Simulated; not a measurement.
# Tl2Ga2Se4Al, a composed functional: a self-consistent calculation at fixed positions

Program: an electronic-structure code (development build), plane waves with its own PAW datasets. The cell is a crystal's, with a point defect. It was generated, and needn't be a real material.

## Input

Lengths are in Å, energies in eV and positions fractional. Keys for the starting density, mixing and convergence are left out.

```yaml
crystal:
  lattice:
    - [-0.044228, 0.069155, 6.496155]
    - [3.860033, -4.098848, 3.176933]
    - [3.940213, 4.134799, -3.232437]
  atoms:
    - { symbol: Tl, position: [0.250138, 0.002601, 0.0023] }
    - { symbol: Tl, position: [0.753241, 0.995739, 0.998221] }
    - { symbol: Ga, position: [0.74661, 0.503673, 0.502178] }
    - { symbol: Ga, position: [0.25489, 0.498129, 0.509632] }
    - { symbol: Se, position: [0.661384, 0.497795, 0.815773] }
    - { symbol: Se, position: [0.162659, 0.181892, 0.507258] }
    - { symbol: Se, position: [0.342938, 0.497694, 0.18016] }
    - { symbol: Se, position: [0.839166, 0.811885, 0.500503] }
    - { symbol: Al, position: [0.097145, 0.872793, 0.418438] }
kpoints:
  mp_grid: { grid: [4, 3, 3], shift: [0.5, 0.5, 0.0] }
magnetization:
  spin_polarized: false
scf:
  occupations: { method: fermi_dirac }
  lower_state_search: "off"
hamiltonian:
  pseudopotentials: { kind: paw }
  xc: { exchange: slater, correlation: pbe }
basis:
  ecutwfc: 420
```

## Result

- Free energy: -51326.9033 eV per cell, -5702.9893 eV per atom (its zero depends on the PAW datasets)
- Energy extrapolated to zero smearing: -51326.8290 eV per cell
- Valence electrons: 119
- k-points at the start of the run: 18
- Spin: not polarised

Electrons near each atom are the smooth valence density's integral over a sphere (radii in Å: Tl 1.40, Ga 1.40, Se 1.40, Al 1.40). The spheres may overlap, only waves up to 11 Å⁻¹ are summed, and the values aren't ionic charges.

| Atom | Electrons |
|---|---|
| Tl 1 | 11.14 |
| Tl 2 | 11.23 |
| Ga 3 | 12.26 |
| Ga 4 | 12.45 |
| Se 5 | 14.96 |
| Se 6 | 15.26 |
| Se 7 | 14.96 |
| Se 8 | 15.20 |
| Al 9 | 2.88 |

Long-wave Fourier components of the smooth valence density, as its integral over the cell times exp(-iG·r), in electrons:

| h k l | d, Å | Re | Im |
|---|---|---|---|
| 0 0 1 | 5.710 | -19.8 | 0.75 |
| 0 1 0 | 5.658 | -17.4 | 1.41 |
| 1 0 0 | 5.168 | 0.62 | -0.82 |
| 1 1 -1 | 5.063 | -1.00 | 1.25 |
| 1 0 -1 | 5.026 | -0.22 | 0.86 |
| 1 1 0 | 4.957 | 0.72 | 0.13 |
| 0 1 -1 | 4.151 | 16.5 | -0.05 |
| 0 1 1 | 3.900 | 17.7 | -2.12 |
| 2 1 -1 | 3.247 | 11.6 | 0.49 |
| 1 0 1 | 3.217 | -33.7 | 0.34 |
| 1 -1 0 | 3.217 | 36.0 | -1.56 |
| 1 1 -2 | 3.184 | -34.3 | -0.67 |
| 1 2 -1 | 3.148 | 32.8 | 1.03 |
| 1 -1 -1 | 3.121 | -33.5 | 1.07 |

This state isn't known to be the ground state.
